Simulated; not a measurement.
# Ag3, HSE06: a self-consistent calculation at fixed positions

Program: an electronic-structure code (development build), plane waves with its own PAW datasets. The system is an isolated atom, molecule or cluster in a periodic box.

## Input

Lengths are in Å, energies in eV and positions fractional. Keys for the starting density, mixing and convergence are left out.

```yaml
crystal:
  lattice:
    - [9.524335, 0.0, 0.0]
    - [0.0, 11.238685, 0.0]
    - [0.0, 0.0, 11.032313]
  atoms:
    - { symbol: Ag, position: [0.521737847, 0.553360911, 0.616528467], spin: 0.3333 }
    - { symbol: Ag, position: [0.570236043, 0.385233401, 0.425203725], spin: 0.3333 }
    - { symbol: Ag, position: [0.429763957, 0.614766599, 0.383471533], spin: 0.3333 }
kpoints:
  mp_grid: { grid: [1, 1, 1], shift: [0, 0, 0] }
magnetization:
  spin_polarized: true
scf:
  occupations: { method: gaussian, width: 0.0141 }
hamiltonian:
  pseudopotentials: { kind: paw }
  xc: hse06
basis:
  ecutwfc: 420
```

## Result

- Free energy: -22776.4750 eV per cell, -7592.1583 eV per atom (its zero depends on the PAW datasets)
- Energy extrapolated to zero smearing: -22776.4750 eV per cell
- Valence electrons: 57
- k-points at the start of the run: 1
- Spin: collinear
- Total spin moment of the cell: about 1.0 μB

Electrons near each atom are the smooth valence density's integral over a sphere (radii in Å: Ag 1.40). The spheres may overlap, only waves up to 11 Å⁻¹ are summed, and the values aren't ionic charges. The spin moments are the program's own, from other spheres that don't overlap.

| Atom | Electrons | Spin moment, μB |
|---|---|---|
| Ag 1 | 17.84 | 0.01 |
| Ag 2 | 17.89 | 0.16 |
| Ag 3 | 17.87 | 0.09 |

Long-wave Fourier components of the smooth valence density, as its integral over the cell times exp(-iG·r), in electrons:

| h k l | d, Å | Re | Im |
|---|---|---|---|
| 0 1 0 | 11.239 | -44.9 | 5.96 |
| 0 0 1 | 11.032 | -43.9 | -8.38 |
| 1 0 0 | 9.524 | -50.7 | 2.48 |
| 0 1 1 | 7.873 | 33.0 | 1.21 |
| 0 1 -1 | 7.873 | 35.8 | -6.45 |
| 1 1 0 | 7.266 | 49.4 | -7.95 |
| 1 -1 0 | 7.266 | 31.1 | 3.41 |
| 1 0 1 | 7.209 | 35.9 | 3.34 |
| 1 0 -1 | 7.209 | 42.2 | -9.12 |
| 1 1 1 | 6.068 | -34.1 | -3.15 |
| 1 1 -1 | 6.068 | -42.2 | 13.3 |
| 1 -1 1 | 6.068 | -22.4 | 3.25 |
| 1 -1 -1 | 6.068 | -24.6 | -3.65 |
| 0 2 0 | 5.619 | 17.3 | -10.3 |

This state isn't known to be the ground state.
